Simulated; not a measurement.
# Ca2Ti2O6, PBE +U: a self-consistent calculation at fixed positions

Program: an electronic-structure code (development build), plane waves with its own PAW datasets. The cell matches entry 1011210 of the Crystallography Open Database, at 1.030 times its volume per atom.

## Input

Lengths are in Å, energies in eV and positions fractional. Keys for the starting density, mixing and convergence are left out.

```yaml
crystal:
  lattice:
    - [2.6772046, 2.70952091, 0.0]
    - [2.6772046, -2.70952091, 0.0]
    - [0.0, 0.0, -7.62866977]
  atoms:
    - { symbol: Ca, position: [0.5, 0.5, 0.0] }
    - { symbol: Ca, position: [0.5, 0.5, 0.5] }
    - { symbol: Ti, position: [0.0, 0.0, 0.25] }
    - { symbol: Ti, position: [0.0, 0.0, 0.75] }
    - { symbol: O, position: [0.0, 0.0, 0.0] }
    - { symbol: O, position: [0.0, 0.0, 0.5] }
    - { symbol: O, position: [0.5, 0.0, 0.25] }
    - { symbol: O, position: [0.5, 0.0, 0.75] }
    - { symbol: O, position: [0.0, 0.5, 0.25] }
    - { symbol: O, position: [0.0, 0.5, 0.75] }
kpoints:
  mp_grid: { grid: [5, 5, 3], shift: [0.5, 0.5, 0.0] }
magnetization:
  spin_polarized: true
scf:
  occupations: { method: fermi_dirac }
hamiltonian:
  pseudopotentials: { kind: paw }
  xc: pbe
  hubbard:
    projectors: all-electron-ortho-atomic
    sites: [{ species: Ti, l: d, u_eff: 4.72 }]
basis:
  ecutwfc: 420
```

## Result

- Free energy: -12045.1537 eV per cell, -1204.5154 eV per atom (its zero depends on the PAW datasets)
- Energy extrapolated to zero smearing: -12045.1537 eV per cell
- Valence electrons: 80
- k-points at the start of the run: 18
- Spin: collinear, with every site's spin moment under 0.01 μB

Electrons near each atom are the smooth valence density's integral over a sphere (radii in Å: Ca 1.40, Ti 1.40, O 0.95). The spheres may overlap, only waves up to 11 Å⁻¹ are summed, and the values aren't ionic charges.

| Atom | Electrons |
|---|---|
| Ca 1 | 8.39 |
| Ca 2 | 8.39 |
| Ti 3 | 12.45 |
| Ti 4 | 12.45 |
| O 5 | 5.80 |
| O 6 | 5.80 |
| O 7 | 5.81 |
| O 8 | 5.81 |
| O 9 | 5.81 |
| O 10 | 5.81 |

Long-wave Fourier components of the smooth valence density, as the integral over the cell of the density times exp(-iG·r), in electrons:

| h k l | d, Å | Re | Im |
|---|---|---|---|
| 0 0 2 | 3.814 | -13.6 | 0.00 |
| 0 1 0 | 3.809 | 13.6 | 0.00 |
| 1 0 0 | 3.809 | 13.6 | 0.00 |
| 1 -1 0 | 2.709 | 14.8 | 0.00 |
| 0 1 2 | 2.695 | -14.7 | 0.00 |
| 0 1 -2 | 2.695 | -14.7 | 0.00 |
| 1 0 2 | 2.695 | -14.7 | 0.00 |
| 1 0 -2 | 2.695 | -14.7 | 0.00 |
| 1 1 0 | 2.677 | 14.6 | 0.00 |
| 1 -1 2 | 2.209 | 18.4 | 0.00 |
| 1 -1 -2 | 2.209 | 18.4 | 0.00 |
| 1 1 2 | 2.191 | 18.2 | 0.00 |
| 1 1 -2 | 2.191 | 18.2 | 0.00 |
| 0 0 4 | 1.907 | 32.7 | 0.00 |

This state isn't known to be the ground state.
